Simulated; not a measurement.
# Na2Mo2As2Se7, r2SCAN: a self-consistent calculation at fixed positions

Program: an electronic-structure code (development build), plane waves with its own PAW datasets. The cell is a crystal's, with a point defect. It was generated, and needn't be a real material.

## Input

Lengths are in Å, energies in eV and positions fractional. Keys for the starting density, mixing and convergence are left out.

```yaml
crystal:
  lattice:
    - [-10.002864, -0.098674, 0.122554]
    - [-0.090609, -4.883715, 3.322617]
    - [0.007705, 4.877525, 3.3135]
  atoms:
    - { symbol: Na, position: [0.746366, 0.753031, 0.352672] }
    - { symbol: Na, position: [0.232774, 0.453433, 0.794034] }
    - { symbol: Mo, position: [0.483533, 0.087813, 0.080561] }
    - { symbol: Mo, position: [0.990648, 0.994592, 0.042187] }
    - { symbol: As, position: [0.246665, 0.79538, 0.330201] }
    - { symbol: As, position: [0.747533, 0.330136, 0.789084] }
    - { symbol: Se, position: [0.448753, 0.593937, 0.172982] }
    - { symbol: Se, position: [0.562355, 0.208729, 0.583211] }
    - { symbol: Se, position: [0.066812, 0.631943, 0.192934] }
    - { symbol: Se, position: [0.928521, 0.187093, 0.613755] }
    - { symbol: Se, position: [0.245411, 0.837233, 0.75068] }
    - { symbol: Se, position: [0.744881, 0.727965, 0.870906] }
    - { symbol: Se, position: [0.254945, 0.166547, 0.375767] }
kpoints:
  mp_grid: { grid: [2, 4, 4], shift: [0.0, 0.0, 0.5] }
magnetization:
  spin_polarized: false
scf:
  occupations: { method: cold, width: 0.016 }
  lower_state_search: "off"
hamiltonian:
  pseudopotentials: { kind: paw }
  xc: r2scan
basis:
  ecutwfc: 500
```

## Result

- Free energy: -60982.8347 eV per cell, -4690.9873 eV per atom (its zero depends on the PAW datasets)
- Energy extrapolated to zero smearing: -60982.8348 eV per cell
- Valence electrons: 188
- k-points at the start of the run: 16
- Spin: not polarised

Electrons near each atom are the smooth valence density's integral over a sphere (radii in Å: Na 1.40, Mo 1.40, As 1.40, Se 1.40). The spheres may overlap, only waves up to 11 Å⁻¹ are summed, and the values aren't ionic charges.

| Atom | Electrons |
|---|---|
| Na 1 | 8.23 |
| Na 2 | 8.61 |
| Mo 3 | 12.08 |
| Mo 4 | 12.12 |
| As 5 | 14.86 |
| As 6 | 14.75 |
| Se 7 | 15.06 |
| Se 8 | 15.14 |
| Se 9 | 15.36 |
| Se 10 | 15.27 |
| Se 11 | 15.08 |
| Se 12 | 15.16 |
| Se 13 | 15.33 |

Long-wave Fourier components of the smooth valence density, as its integral over the cell times exp(-iG·r), in electrons:

| h k l | d, Å | Re | Im |
|---|---|---|---|
| 1 0 0 | 9.999 | -0.61 | -14.5 |
| 0 1 0 | 5.491 | 11.3 | 6.58 |
| 0 0 1 | 5.483 | 3.69 | -0.72 |
| 2 0 0 | 5.000 | -21.6 | -1.17 |
| 0 1 -1 | 4.880 | -36.3 | 26.2 |
| 1 1 0 | 4.878 | 20.6 | 2.08 |
| 1 0 1 | 4.827 | -29.8 | 12.8 |
| 1 0 -1 | 4.789 | 32.2 | 3.05 |
| 1 -1 0 | 4.750 | -10.7 | -16.1 |
| 1 1 -1 | 4.420 | -12.7 | -7.57 |
| 1 -1 1 | 4.351 | 6.63 | -10.4 |
| 2 1 0 | 3.756 | 12.4 | -20.5 |
| 2 0 1 | 3.712 | 15.9 | -26.4 |
| 2 0 -1 | 3.677 | 15.6 | 30.3 |

This state isn't known to be the ground state.
